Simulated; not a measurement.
# B12Zr, r2SCAN: a self-consistent calculation at fixed positions

Program: an electronic-structure code (development build), plane waves with its own PAW datasets. The system is an isolated atom, molecule or cluster in a periodic box.

## Input

Lengths are in Å, energies in eV and positions fractional. Keys for the starting density, mixing and convergence are left out.

```yaml
crystal:
  lattice:
    - [12.164464, 0.0, 0.0]
    - [0.0, 12.643411, 0.0]
    - [0.0, 0.0, 12.506444]
  atoms:
    - { symbol: B, position: [0.434757624, 0.440123424, 0.670855719] }
    - { symbol: B, position: [0.508884656, 0.314144369, 0.441058962] }
    - { symbol: B, position: [0.570765982, 0.491246384, 0.682415222] }
    - { symbol: B, position: [0.602450014, 0.615468344, 0.623986137] }
    - { symbol: B, position: [0.640999647, 0.367510046, 0.452109849] }
    - { symbol: B, position: [0.673486934, 0.489069122, 0.394797522] }
    - { symbol: B, position: [0.326513066, 0.50779719, 0.604957219] }
    - { symbol: B, position: [0.35963953, 0.634835041, 0.544582055] }
    - { symbol: B, position: [0.402946704, 0.380697905, 0.376486947] }
    - { symbol: B, position: [0.433668871, 0.503581376, 0.317584778] }
    - { symbol: B, position: [0.494685556, 0.685855631, 0.551977323] }
    - { symbol: Zr, position: [0.503501914, 0.500136862, 0.494897361] }
    - { symbol: B, position: [0.570131571, 0.564107501, 0.321900799] }
kpoints:
  mp_grid: { grid: [1, 1, 1], shift: [0.0, 0.0, 0.0] }
magnetization:
  spin_polarized: false
scf:
  occupations: { method: gaussian, width: 0.0191 }
  lower_state_search: "off"
hamiltonian:
  pseudopotentials: { kind: paw }
  xc: r2scan
basis:
  ecutwfc: 500
```

## Result

- Free energy: -6044.4437 eV per cell, -464.9572 eV per atom (its zero depends on the PAW datasets)
- Energy extrapolated to zero smearing: -6044.4437 eV per cell
- Valence electrons: 48
- k-points at the start of the run: 1
- Spin: not polarised

Electrons near each atom are the smooth valence density's integral over a sphere (radii in Å: B 1.15, Zr 1.40). The spheres may overlap, only waves up to 11 Å⁻¹ are summed, and the values aren't ionic charges.

| Atom | Electrons |
|---|---|
| B 1 | 2.57 |
| B 2 | 2.64 |
| B 3 | 2.57 |
| B 4 | 2.53 |
| B 5 | 2.65 |
| B 6 | 2.59 |
| B 7 | 2.51 |
| B 8 | 2.53 |
| B 9 | 2.64 |
| B 10 | 2.58 |
| B 11 | 2.55 |
| Zr 12 | 10.32 |
| B 13 | 2.50 |

Long-wave Fourier components of the smooth valence density, as its integral over the cell times exp(-iG·r), in electrons:

| h k l | d, Å | Re | Im |
|---|---|---|---|
| 0 1 0 | 12.643 | -38.4 | -0.10 |
| 0 0 1 | 12.506 | -35.5 | -0.61 |
| 1 0 0 | 12.165 | -38.3 | 0.56 |
| 0 1 1 | 8.891 | 24.0 | 0.51 |
| 0 1 -1 | 8.891 | 31.8 | -0.39 |
| 1 1 0 | 8.766 | 31.4 | -0.40 |
| 1 -1 0 | 8.766 | 29.8 | -0.61 |
| 1 0 1 | 8.720 | 30.6 | 0.22 |
| 1 0 -1 | 8.720 | 26.4 | -0.94 |
| 1 1 1 | 7.178 | -22.9 | -0.15 |
| 1 1 -1 | 7.178 | -24.7 | 0.70 |
| 1 -1 1 | 7.178 | -25.6 | -0.04 |
| 1 -1 -1 | 7.178 | -16.1 | 0.81 |
| 0 2 0 | 6.322 | 19.9 | 0.19 |

This state isn't known to be the ground state.
